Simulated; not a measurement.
# Yb2N4H8, PBE: a self-consistent calculation at fixed positions

Program: an electronic-structure code (development build), plane waves with its own PAW datasets. The cell is strained, with displaced atoms. It was generated, and needn't be a real material.

## Input

Lengths are in Å, energies in eV and positions fractional. Keys for the starting density, mixing and convergence are left out.

```yaml
crystal:
  lattice:
    - [0.056105, 5.154985, 0.023065]
    - [4.994161, 0.056105, -0.07189]
    - [2.597168, 2.582433, -5.18506]
  atoms:
    - { symbol: Yb, position: [0.993259, 0.994771, 0.005649] }
    - { symbol: Yb, position: [0.753498, 0.246751, 0.498228] }
    - { symbol: "N", position: [0.247652, 0.247804, 0.50525] }
    - { symbol: "N", position: [0.997484, 0.495733, 0.006167] }
    - { symbol: "N", position: [0.492823, 0.998167, 0.001039] }
    - { symbol: "N", position: [0.752125, 0.750868, 0.494611] }
    - { symbol: H, position: [0.311421, 0.470394, 0.384331] }
    - { symbol: H, position: [0.212694, 0.552863, 0.879896] }
    - { symbol: H, position: [0.314723, 0.148735, 0.380505] }
    - { symbol: H, position: [0.896888, 0.560728, 0.884976] }
    - { symbol: H, position: [0.4414, 0.101963, 0.115756] }
    - { symbol: H, position: [0.532289, 0.685477, 0.617848] }
    - { symbol: H, position: [0.43895, 0.778106, 0.11398] }
    - { symbol: H, position: [0.844108, 0.689938, 0.617413] }
kpoints:
  mp_grid: { grid: [4, 4, 4], shift: [0.5, 0.0, 0.5] }
magnetization:
  spin_polarized: false
scf:
  occupations: { method: fermi_dirac }
  lower_state_search: "off"
hamiltonian:
  pseudopotentials: { kind: paw }
  xc: pbe
basis:
  ecutwfc: 420
```

## Result

- Free energy: -29260.3304 eV per cell, -2090.0236 eV per atom (its zero depends on the PAW datasets)
- Energy extrapolated to zero smearing: -29260.2601 eV per cell
- Valence electrons: 76
- k-points at the start of the run: 32
- Spin: not polarised

Electrons near each atom are the smooth valence density's integral over a sphere (radii in Å: Yb 1.40, N 1.02, H 0.66). The spheres may overlap, only waves up to 11 Å⁻¹ are summed, and the values aren't ionic charges.

| Atom | Electrons |
|---|---|
| Yb 1 | 22.10 |
| Yb 2 | 22.10 |
| N 3 | 5.24 |
| N 4 | 5.26 |
| N 5 | 5.29 |
| N 6 | 5.27 |
| H 7 | 0.99 |
| H 8 | 0.96 |
| H 9 | 0.93 |
| H 10 | 0.95 |
| H 11 | 0.98 |
| H 12 | 0.94 |
| H 13 | 1.03 |
| H 14 | 0.99 |

Long-wave Fourier components of the smooth valence density, as its integral over the cell times exp(-iG·r), in electrons:

| h k l | d, Å | Re | Im |
|---|---|---|---|
| 0 0 1 | 5.159 | 0.01 | -1.15 |
| 1 0 0 | 4.628 | 19.1 | 19.3 |
| 1 0 1 | 4.593 | 18.5 | -18.7 |
| 0 1 1 | 4.545 | 18.1 | 18.5 |
| 0 1 0 | 4.444 | 18.8 | -17.8 |
| 1 1 1 | 3.626 | -0.04 | 0.34 |
| 1 -1 0 | 3.546 | 0.04 | 0.79 |
| 1 1 2 | 2.986 | 17.0 | 0.25 |
| 1 -1 -1 | 2.960 | 17.0 | -0.39 |
| 1 1 0 | 2.947 | 16.9 | 0.83 |
| 1 -1 1 | 2.887 | 16.8 | -0.80 |
| 1 0 -1 | 2.873 | 16.5 | -16.1 |
| 0 1 2 | 2.871 | 17.7 | -17.8 |
| 1 0 2 | 2.848 | 16.9 | 16.6 |

This state isn't known to be the ground state.
